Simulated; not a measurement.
# Ge2P8, PBE with spin-orbit coupling: a self-consistent calculation at fixed positions

Program: an electronic-structure code (development build), plane waves with its own PAW datasets. The cell is a known structure type with other elements put in, then strained and with its atoms displaced. It was generated, and needn't be a real material.

## Input

Lengths are in Å, energies in eV and positions fractional. Keys for the starting density, mixing and convergence are left out.

```yaml
crystal:
  lattice:
    - [6.175397, -0.083547, 0.022276]
    - [-2.406923, 4.692853, -0.087318]
    - [-1.790852, -1.358423, 5.607344]
  atoms:
    - { symbol: Ge, position: [0.260734, 0.239475, 0.741362] }
    - { symbol: Ge, position: [0.776832, 0.753527, 0.278187] }
    - { symbol: P, position: [0.50665, 0.911761, 0.337343] }
    - { symbol: P, position: [0.532174, 0.047037, 0.702316] }
    - { symbol: P, position: [0.034598, 0.547414, 0.232672] }
    - { symbol: P, position: [0.959265, 0.398645, 0.82043] }
    - { symbol: P, position: [0.427407, 0.301736, 0.1708] }
    - { symbol: P, position: [0.583551, 0.748544, 0.835031] }
    - { symbol: P, position: [0.094344, 0.216357, 0.318423] }
    - { symbol: P, position: [0.880108, 0.729325, 0.66235] }
kpoints:
  mp_grid: { grid: [4, 4, 3], shift: [0.5, 0.0, 0.5] }
magnetization:
  noncollinear: true
  spin_orbit: true
scf:
  occupations: { method: fermi_dirac }
hamiltonian:
  pseudopotentials: { kind: paw_fr }
  xc: pbe
basis:
  ecutwfc: 420
```

## Result

- Free energy: -14629.9609 eV per cell, -1462.9961 eV per atom (its zero depends on the PAW datasets)
- Energy extrapolated to zero smearing: -14629.8787 eV per cell
- Valence electrons: 68
- k-points at the start of the run: 24
- Spin: spinor wavefunctions, with every site's spin moment under 0.01 μB

Electrons near each atom are the smooth valence density's integral over a sphere (radii in Å: Ge 1.40, P 1.39). The spheres may overlap, only waves up to 11 Å⁻¹ are summed, and the values aren't ionic charges.

| Atom | Electrons |
|---|---|
| Ge 1 | 13.32 |
| Ge 2 | 13.79 |
| P 3 | 4.68 |
| P 4 | 5.26 |
| P 5 | 4.89 |
| P 6 | 4.73 |
| P 7 | 4.70 |
| P 8 | 5.04 |
| P 9 | 5.05 |
| P 10 | 4.78 |

Long-wave Fourier components of the smooth valence density, as its integral over the cell times exp(-iG·r), in electrons:

| h k l | d, Å | Re | Im |
|---|---|---|---|
| 0 0 1 | 5.590 | -3.69 | -0.08 |
| 1 0 0 | 5.065 | 0.35 | 1.49 |
| 1 -1 0 | 4.819 | 19.4 | -0.63 |
| 1 0 -1 | 4.729 | -16.1 | 1.92 |
| 0 1 0 | 4.506 | 0.39 | 0.05 |
| 0 1 -1 | 4.050 | -20.5 | -4.27 |
| 1 -1 -1 | 3.804 | -2.07 | 1.62 |
| 1 -1 1 | 3.512 | -1.76 | -0.21 |
| 1 0 1 | 3.207 | 13.9 | -4.23 |
| 0 1 1 | 3.138 | 13.4 | -0.85 |
| 1 0 -2 | 2.956 | 2.91 | -0.42 |
| 2 -1 -1 | 2.954 | -25.2 | 3.67 |
| 2 -1 0 | 2.951 | 1.01 | -1.37 |
| 1 1 -1 | 2.901 | 0.48 | 0.57 |

This state isn't known to be the ground state.
